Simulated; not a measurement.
# Se8Ti2Zr2, PBE +U: a self-consistent calculation at fixed positions

Program: an electronic-structure code (development build), plane waves with its own PAW datasets. The cell is a crystal's, with a point defect. It was generated, and needn't be a real material.

## Input

Lengths are in Å, energies in eV and positions fractional. Keys for the starting density, mixing and convergence are left out.

```yaml
crystal:
  lattice:
    - [5.930179, 3.636702, -0.012285]
    - [-5.872376, 3.5406, -0.025784]
    - [0.00686, -0.032166, 6.007576]
  atoms:
    - { symbol: Se, position: [0.614361, 0.34051, 0.349874] }
    - { symbol: Se, position: [0.119845, 0.862336, 0.310415] }
    - { symbol: Ti, position: [0.880185, 0.154212, 0.663737], spin: 1.0 }
    - { symbol: Se, position: [0.401679, 0.649241, 0.70922] }
    - { symbol: Ti, position: [0.993662, 0.021456, 0.024872], spin: 1.0 }
    - { symbol: Se, position: [0.494012, 0.481233, 0.023092] }
    - { symbol: Se, position: [0.383927, 0.071491, 0.876841] }
    - { symbol: Se, position: [0.903436, 0.618943, 0.812452] }
    - { symbol: Se, position: [0.074403, 0.366017, 0.09393] }
    - { symbol: Se, position: [0.669293, 0.868406, 0.20335] }
    - { symbol: Zr, position: [0.241412, 0.249706, 0.471374] }
    - { symbol: Zr, position: [0.802521, 0.739976, 0.477882] }
kpoints:
  mp_grid: { grid: [3, 3, 3], shift: [0.5, 0.5, 0.5] }
magnetization:
  spin_polarized: true
scf:
  occupations: { method: gaussian, width: 0.1248 }
  lower_state_search: "off"
hamiltonian:
  pseudopotentials: { kind: paw }
  xc: pbe
  hubbard:
    projectors: all-electron-ortho-atomic
    sites: [{ species: Ti, l: d, u_eff: 2.97 }]
total_charge: 1
basis:
  ecutwfc: 420
```

## Result

- Free energy: -57126.4867 eV per cell, -4760.5406 eV per atom (its zero depends on the PAW datasets)
- Energy extrapolated to zero smearing: -57126.4632 eV per cell
- Valence electrons: 175
- k-points at the start of the run: 14
- Spin: collinear
- Total spin moment of the cell: about 3.6 μB

Electrons near each atom are the smooth valence density's integral over a sphere (radii in Å: Se 1.40, Ti 1.40, Zr 1.40). The spheres may overlap, only waves up to 11 Å⁻¹ are summed, and the values aren't ionic charges. The spin moments are the program's own, from other spheres that don't overlap.

| Atom | Electrons | Spin moment, μB |
|---|---|---|
| Se 1 | 15.21 | 0.04 |
| Se 2 | 15.48 | 0.01 |
| Ti 3 | 10.75 | 1.79 |
| Se 4 | 14.98 | -0.01 |
| Ti 5 | 11.37 | 0.24 |
| Se 6 | 14.96 | 0.02 |
| Se 7 | 14.82 | 0.01 |
| Se 8 | 15.04 | 0.01 |
| Se 9 | 15.17 | -0.01 |
| Se 10 | 15.44 | 0.01 |
| Zr 11 | 10.13 | 0.20 |
| Zr 12 | 10.79 | 0.05 |

Long-wave Fourier components of the smooth valence density, as its integral over the cell times exp(-iG·r), in electrons:

| h k l | d, Å | Re | Im |
|---|---|---|---|
| 1 0 0 | 6.176 | 2.27 | 2.48 |
| 0 1 0 | 6.088 | -2.90 | 2.35 |
| 0 0 1 | 6.007 | 14.1 | -7.42 |
| 1 -1 0 | 5.901 | 31.0 | -6.52 |
| 1 0 -1 | 4.324 | -7.52 | -4.96 |
| 0 1 -1 | 4.298 | 1.69 | 4.16 |
| 1 0 1 | 4.289 | 6.81 | -10.5 |
| 0 1 1 | 4.254 | -7.48 | -13.9 |
| 1 -1 1 | 4.215 | -2.29 | -4.23 |
| 1 -1 -1 | 4.205 | 5.70 | 20.7 |
| 1 1 0 | 3.588 | 2.65 | -1.51 |
| 2 -1 0 | 3.473 | -5.99 | 5.00 |
| 1 -2 0 | 3.426 | -4.41 | -7.10 |
| 1 1 -1 | 3.095 | -20.1 | -0.32 |

This state isn't known to be the ground state.
